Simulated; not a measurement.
# Sb4Pd2Nd2, PBE: a self-consistent calculation at fixed positions

Program: an electronic-structure code (development build), plane waves with its own PAW datasets. The cell matches entry 1526716 of the Crystallography Open Database, at 1.024 times its volume per atom.

## Input

Lengths are in Å, energies in eV and positions fractional. Keys for the starting density, mixing and convergence are left out.

```yaml
crystal:
  lattice:
    - [4.47500366, 0.0, 0.0]
    - [0.0, 4.47500366, 0.0]
    - [0.0, 0.0, 9.77979798]
  atoms:
    - { symbol: Sb, position: [0.75, 0.25, 0.5] }
    - { symbol: Sb, position: [0.25, 0.75, 0.5] }
    - { symbol: Pd, position: [0.75, 0.25, 0.0], spin: 1.0 }
    - { symbol: Pd, position: [0.25, 0.75, 0.0], spin: -1.0 }
    - { symbol: Nd, position: [0.25, 0.25, 0.2546], spin: 3.0 }
    - { symbol: Nd, position: [0.75, 0.75, 0.7454], spin: -3.0 }
    - { symbol: Sb, position: [0.25, 0.25, 0.6545] }
    - { symbol: Sb, position: [0.75, 0.75, 0.3455] }
kpoints:
  mp_grid: { grid: [4, 4, 2], shift: [0.0, 0.0, 0.0] }
magnetization:
  spin_polarized: true
scf:
  occupations: { method: cold, width: 0.0151 }
hamiltonian:
  pseudopotentials: { kind: paw }
  xc: pbe
basis:
  ecutwfc: 420
```

## Result

- Free energy: -54541.7014 eV per cell, -6817.7127 eV per atom (its zero depends on the PAW datasets)
- Energy extrapolated to zero smearing: -54541.7014 eV per cell
- Valence electrons: 124
- k-points at the start of the run: 20 (the crystal's symmetry wasn't imposed)
- Spin: collinear
- Total spin moment of the cell: about 0.0 μB

Electrons near each atom are the smooth valence density's integral over a sphere (radii in Å: Sb 1.40, Pd 1.40, Nd 1.40). The spheres may overlap, only waves up to 11 Å⁻¹ are summed, and the values aren't ionic charges. The spin moments are the program's own, from other spheres that don't overlap.

| Atom | Electrons | Spin moment, μB |
|---|---|---|
| Sb 1 | 13.54 | 0.00 |
| Sb 2 | 13.54 | 0.00 |
| Pd 3 | 16.98 | 0.00 |
| Pd 4 | 16.98 | 0.00 |
| Nd 5 | 11.60 | 3.38 |
| Nd 6 | 11.60 | -3.38 |
| Sb 7 | 13.42 | 0.01 |
| Sb 8 | 13.42 | -0.01 |

Long-wave Fourier components of the smooth valence density, as its integral over the cell times exp(-iG·r), in electrons:

| h k l | d, Å | Re | Im |
|---|---|---|---|
| 0 0 1 | 9.780 | -10.3 | 0.00 |
| 0 0 2 | 4.890 | 25.5 | 0.00 |
| 0 1 1 | 4.069 | 0.20 | 0.00 |
| 0 1 -1 | 4.069 | -0.20 | 0.00 |
| 1 0 1 | 4.069 | 0.20 | 0.00 |
| 1 0 -1 | 4.069 | -0.20 | 0.00 |
| 0 1 2 | 3.301 | -16.8 | 0.00 |
| 0 1 -2 | 3.301 | 16.8 | 0.00 |
| 1 0 2 | 3.301 | -16.7 | 0.01 |
| 1 0 -2 | 3.301 | 16.7 | -0.01 |
| 0 0 3 | 3.260 | 25.8 | 0.00 |
| 1 1 0 | 3.164 | 10.1 | 0.00 |
| 1 -1 0 | 3.164 | -10.1 | 0.00 |
| 1 1 1 | 3.011 | 16.0 | 0.00 |

This state isn't known to be the ground state. An open f shell has many self-consistent states, and a run often ends in a higher one.
